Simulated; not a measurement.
# Cu16Cl16O8, a composed functional: a self-consistent calculation at fixed positions

Program: an electronic-structure code (development build), plane waves with its own PAW datasets. The cell is a slab in vacuum. It was generated, and needn't be a real material.

## Input

Lengths are in Å, energies in eV and positions fractional. Keys for the starting density, mixing and convergence are left out.

```yaml
crystal:
  lattice:
    - [6.076544, 0.0, 0.0]
    - [-2.143785, -5.623567, 0.0]
    - [0.0, 0.0, 35.48352834]
  atoms:
    - { symbol: Cu, position: [0.174842, 0.816733, 0.31855003] }
    - { symbol: Cu, position: [0.701637, 0.279268, 0.4631567] }
    - { symbol: Cu, position: [0.259592, 0.703104, 0.6000764] }
    - { symbol: Cu, position: [0.781932, 0.145315, 0.74056046] }
    - { symbol: Cu, position: [0.899258, 0.587702, 0.24936727] }
    - { symbol: Cu, position: [0.440319, 0.039647, 0.38693907] }
    - { symbol: Cu, position: [0.950787, 0.474593, 0.53307556] }
    - { symbol: Cu, position: [0.515889, 0.919429, 0.66888535] }
    - { symbol: Cu, position: [0.666466, 0.326328, 0.32065704] }
    - { symbol: Cu, position: [0.201556, 0.784787, 0.4602535] }
    - { symbol: Cu, position: [0.733314, 0.18728, 0.59973305] }
    - { symbol: Cu, position: [0.25719, 0.624483, 0.74252996] }
    - { symbol: Cu, position: [0.648784, 0.806292, 0.31959818] }
    - { symbol: Cu, position: [0.19476, 0.255684, 0.46359885] }
    - { symbol: Cu, position: [0.712111, 0.66706, 0.59628561] }
    - { symbol: Cu, position: [0.252299, 0.118768, 0.74008538] }
    - { symbol: Cl, position: [0.537392, 0.38962, 0.23954777] }
    - { symbol: Cl, position: [0.049255, 0.811455, 0.37725625] }
    - { symbol: Cl, position: [0.574731, 0.272048, 0.52449606] }
    - { symbol: Cl, position: [0.088511, 0.698164, 0.66287311] }
    - { symbol: Cl, position: [0.935216, 0.180287, 0.29489793] }
    - { symbol: Cl, position: [0.453159, 0.618245, 0.43335157] }
    - { symbol: Cl, position: [0.976847, 0.042726, 0.57693396] }
    - { symbol: Cl, position: [0.514019, 0.471204, 0.71620685] }
    - { symbol: Cl, position: [0.295947, 0.791951, 0.26191459] }
    - { symbol: Cl, position: [0.835258, 0.238518, 0.39987667] }
    - { symbol: Cl, position: [0.347693, 0.676909, 0.54421492] }
    - { symbol: Cl, position: [0.877872, 0.097521, 0.68099711] }
    - { symbol: Cl, position: [0.405803, 0.432727, 0.34639967] }
    - { symbol: Cl, position: [0.928167, 0.901337, 0.485209] }
    - { symbol: Cl, position: [0.47217, 0.326467, 0.62349878] }
    - { symbol: Cl, position: [0.99895, 0.79109, 0.76045223] }
    - { symbol: O, position: [0.491747, 0.975875, 0.33977155] }
    - { symbol: O, position: [0.993474, 0.43099, 0.48109545] }
    - { symbol: O, position: [0.520326, 0.877626, 0.61846305] }
    - { symbol: O, position: [0.04972, 0.288294, 0.75592206] }
    - { symbol: O, position: [0.857991, 0.633002, 0.30134244] }
    - { symbol: O, position: [0.398308, 0.049695, 0.44421016] }
    - { symbol: O, position: [0.910974, 0.522145, 0.58376052] }
    - { symbol: O, position: [0.468892, 0.967738, 0.72521533] }
kpoints:
  mp_grid: { grid: [3, 3, 1], shift: [0.5, 0.5, 0.0] }
magnetization:
  spin_polarized: false
scf:
  occupations: { method: fermi_dirac }
  lower_state_search: "off"
hamiltonian:
  pseudopotentials: { kind: paw }
  xc:
    exchange: { pbe: { weight: 1.0, kappa: 0.82, mu: 0.2715 } }
    correlation: pbesol
efield:
  axis: 3
  dipole_correction: true
  amplitude: 0.276
basis:
  ecutwfc: 420
```

## Result

- Free energy: -128501.8107 eV per cell, -3212.5453 eV per atom (its zero depends on the PAW datasets)
- Energy extrapolated to zero smearing: -128501.2976 eV per cell
- Valence electrons: 464
- k-points at the start of the run: 5
- Spin: not polarised

Electrons near each atom are the smooth valence density's integral over a sphere (radii in Å: Cu 1.40, Cl 1.28, O 0.95). The spheres may overlap, only waves up to 11 Å⁻¹ are summed, and the values aren't ionic charges.

| Atom | Electrons |
|---|---|
| Cu 1 | 18.94 |
| Cu 2 | 18.93 |
| Cu 3 | 19.42 |
| Cu 4 | 19.55 |
| Cu 5 | 18.69 |
| Cu 6 | 19.02 |
| Cu 7 | 19.13 |
| Cu 8 | 19.00 |
| Cu 9 | 18.83 |
| Cu 10 | 19.16 |
| Cu 11 | 18.97 |
| Cu 12 | 18.58 |
| Cu 13 | 18.88 |
| Cu 14 | 18.47 |
| Cu 15 | 18.94 |
| Cu 16 | 18.95 |
| Cl 17 | 6.23 |
| Cl 18 | 6.26 |
| Cl 19 | 6.27 |
| Cl 20 | 6.19 |
| Cl 21 | 6.20 |
| Cl 22 | 6.21 |
| Cl 23 | 6.30 |
| Cl 24 | 6.24 |
| Cl 25 | 6.25 |
| Cl 26 | 6.20 |
| Cl 27 | 6.34 |
| Cl 28 | 6.32 |
| Cl 29 | 6.29 |
| Cl 30 | 6.26 |
| Cl 31 | 6.28 |
| Cl 32 | 6.28 |
| O 33 | 5.76 |
| O 34 | 5.69 |
| O 35 | 5.80 |
| O 36 | 5.74 |
| O 37 | 5.66 |
| O 38 | 5.71 |
| O 39 | 5.72 |
| O 40 | 5.64 |

Long-wave Fourier components of the smooth valence density, as the integral over the cell of the density times exp(-iG·r), in electrons:

| h k l | d, Å | Re | Im |
|---|---|---|---|
| 0 0 1 | 35.483 | -260 | 17.8 |
| 0 0 2 | 17.742 | -49.9 | 4.31 |
| 0 0 3 | 11.828 | 76.8 | -13.1 |
| 0 0 4 | 8.871 | 52.2 | -25.7 |
| 0 0 5 | 7.097 | -38.0 | 30.4 |
| 0 0 6 | 5.914 | -57.9 | 58.2 |
| 1 0 0 | 5.678 | -12.5 | 7.26 |
| 0 1 0 | 5.624 | 9.13 | 13.7 |
| 1 0 1 | 5.607 | 29.4 | -5.53 |
| 1 0 -1 | 5.607 | -9.91 | -6.10 |
| 0 1 1 | 5.554 | 13.3 | 19.8 |
| 0 1 -1 | 5.554 | -16.5 | -21.0 |
| 1 0 2 | 5.408 | 38.1 | -9.06 |
| 1 0 -2 | 5.408 | -7.38 | 0.35 |

This state isn't known to be the ground state.
